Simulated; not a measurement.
# CuCl2Ca2O2, PBE: a self-consistent calculation at fixed positions

Program: an electronic-structure code (development build), plane waves with its own PAW datasets. The cell is strained, with displaced atoms. It was generated, and needn't be a real material.

## Input

Lengths are in Å, energies in eV and positions fractional. Keys for the starting density, mixing and convergence are left out.

```yaml
crystal:
  lattice:
    - [3.2e-05, 3.812434, 0.002201]
    - [3.827809, 3.2e-05, -0.002392]
    - [1.918568, 1.901957, -7.411431]
  atoms:
    - { symbol: Cu, position: [0.539855, 0.46086, 0.999485] }
    - { symbol: Cl, position: [0.324131, 0.314662, 0.363877] }
    - { symbol: Cl, position: [0.707736, 0.702938, 0.613687] }
    - { symbol: Ca, position: [0.09232, 0.107734, 0.792542] }
    - { symbol: Ca, position: [0.908267, 0.914725, 0.202769] }
    - { symbol: O, position: [0.515515, 0.001606, 0.992041] }
    - { symbol: O, position: [0.985425, 0.494555, 6.2e-05] }
kpoints:
  mp_grid: { grid: [5, 5, 3], shift: [0.0, 0.5, 0.0] }
magnetization:
  spin_polarized: false
scf:
  occupations: { method: fermi_dirac }
  lower_state_search: "off"
hamiltonian:
  pseudopotentials: { kind: paw }
  xc: pbe
basis:
  ecutwfc: 420
```

## Result

- Free energy: -13561.2068 eV per cell, -1937.3153 eV per atom (its zero depends on the PAW datasets)
- Energy extrapolated to zero smearing: -13561.1942 eV per cell
- Valence electrons: 65
- k-points at the start of the run: 38
- Spin: not polarised

Electrons near each atom are the smooth valence density's integral over a sphere (radii in Å: Cu 1.40, Cl 1.28, Ca 1.40, O 0.95). The spheres may overlap, only waves up to 11 Å⁻¹ are summed, and the values aren't ionic charges.

| Atom | Electrons |
|---|---|
| Cu 1 | 19.85 |
| Cl 2 | 6.27 |
| Cl 3 | 6.26 |
| Ca 4 | 8.51 |
| Ca 5 | 8.52 |
| O 6 | 5.75 |
| O 7 | 5.79 |

Long-wave Fourier components of the smooth valence density, as its integral over the cell times exp(-iG·r), in electrons:

| h k l | d, Å | Re | Im |
|---|---|---|---|
| 0 0 1 | 7.411 | 25.6 | -0.21 |
| 0 1 1 | 3.707 | -8.84 | -4.48 |
| 0 0 2 | 3.706 | 14.7 | 0.27 |
| 0 1 0 | 3.705 | -7.55 | -4.63 |
| 1 0 0 | 3.693 | -7.41 | 5.16 |
| 1 0 1 | 3.691 | -8.96 | 4.77 |
| 0 1 2 | 3.028 | -11.7 | -2.61 |
| 0 1 -1 | 3.024 | -11.1 | -4.45 |
| 1 0 -1 | 3.020 | -10.8 | 3.67 |
| 1 0 2 | 3.017 | -12.0 | 4.04 |
| 1 1 1 | 2.701 | 21.5 | -1.40 |
| 1 -1 0 | 2.701 | 19.9 | -6.02 |
| 1 -1 -1 | 2.539 | 3.05 | -5.49 |
| 1 1 2 | 2.538 | 3.63 | -0.47 |

This state isn't known to be the ground state.
